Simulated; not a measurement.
# Cr3Fe9, r2SCAN: a self-consistent calculation at fixed positions

Program: an electronic-structure code (development build), plane waves with its own PAW datasets. The cell is disordered. It was generated, and needn't be a real material.

## Input

Lengths are in Å, energies in eV and positions fractional. Keys for the starting density, mixing and convergence are left out.

```yaml
crystal:
  lattice:
    - [4.585591, 0.718407, -0.416058]
    - [-1.24064, 5.859613, -0.916179]
    - [0.391457, -0.205733, 5.757925]
  atoms:
    - { symbol: Cr, position: [0.387311, 0.968653, 0.426272] }
    - { symbol: Fe, position: [0.227584, 0.639618, 0.574597] }
    - { symbol: Fe, position: [0.690674, 0.200464, 0.045147] }
    - { symbol: Cr, position: [0.934744, 0.522414, 0.926633] }
    - { symbol: Cr, position: [0.368047, 0.501806, 0.171807] }
    - { symbol: Fe, position: [0.048775, 0.133738, 0.721845] }
    - { symbol: Fe, position: [0.46804, 0.376673, 0.757651] }
    - { symbol: Fe, position: [0.636547, 0.860416, 0.757995] }
    - { symbol: Fe, position: [0.737096, 0.53082, 0.478636] }
    - { symbol: Fe, position: [0.879303, 0.871137, 0.355815] }
    - { symbol: Fe, position: [0.155196, 0.936286, 0.030208] }
    - { symbol: Fe, position: [0.063851, 0.246338, 0.342003] }
kpoints:
  mp_grid: { grid: [4, 3, 3], shift: [0.5, 0.5, 0.5] }
magnetization:
  spin_polarized: false
scf:
  occupations: { method: cold, width: 0.0532 }
  lower_state_search: "off"
hamiltonian:
  pseudopotentials: { kind: paw }
  xc: r2scan
basis:
  ecutwfc: 500
```

## Result

- Free energy: -50504.7343 eV per cell, -4208.7279 eV per atom (its zero depends on the PAW datasets)
- Energy extrapolated to zero smearing: -50504.7345 eV per cell
- Valence electrons: 186
- k-points at the start of the run: 18
- Spin: not polarised

Electrons near each atom are the smooth valence density's integral over a sphere (radii in Å: Cr 1.40, Fe 1.40). The spheres may overlap, only waves up to 11 Å⁻¹ are summed, and the values aren't ionic charges.

| Atom | Electrons |
|---|---|
| Cr 1 | 13.61 |
| Fe 2 | 16.03 |
| Fe 3 | 15.88 |
| Cr 4 | 13.40 |
| Cr 5 | 13.50 |
| Fe 6 | 15.92 |
| Fe 7 | 15.95 |
| Fe 8 | 15.79 |
| Fe 9 | 16.00 |
| Fe 10 | 15.94 |
| Fe 11 | 15.73 |
| Fe 12 | 16.05 |

Long-wave Fourier components of the smooth valence density, as its integral over the cell times exp(-iG·r), in electrons:

| h k l | d, Å | Re | Im |
|---|---|---|---|
| 0 1 0 | 5.932 | 0.69 | -3.71 |
| 0 0 1 | 5.655 | -11.2 | 6.50 |
| 1 0 0 | 4.654 | 10.8 | -2.44 |
| 0 1 -1 | 4.577 | 5.21 | -11.2 |
| 1 -1 0 | 3.745 | 12.9 | 1.44 |
| 0 1 1 | 3.736 | 2.95 | -20.6 |
| 1 0 -1 | 3.659 | 2.95 | 15.1 |
| 1 1 0 | 3.583 | 13.0 | -5.86 |
| 1 0 1 | 3.531 | -4.41 | -6.43 |
| 1 -1 1 | 3.272 | -14.3 | -8.93 |
| 1 1 -1 | 3.254 | 13.8 | 18.7 |
| 1 -1 -1 | 2.991 | -8.08 | -10.0 |
| 0 2 0 | 2.966 | 18.9 | 8.99 |
| 0 2 -1 | 2.874 | -2.16 | 8.93 |

This state isn't known to be the ground state.
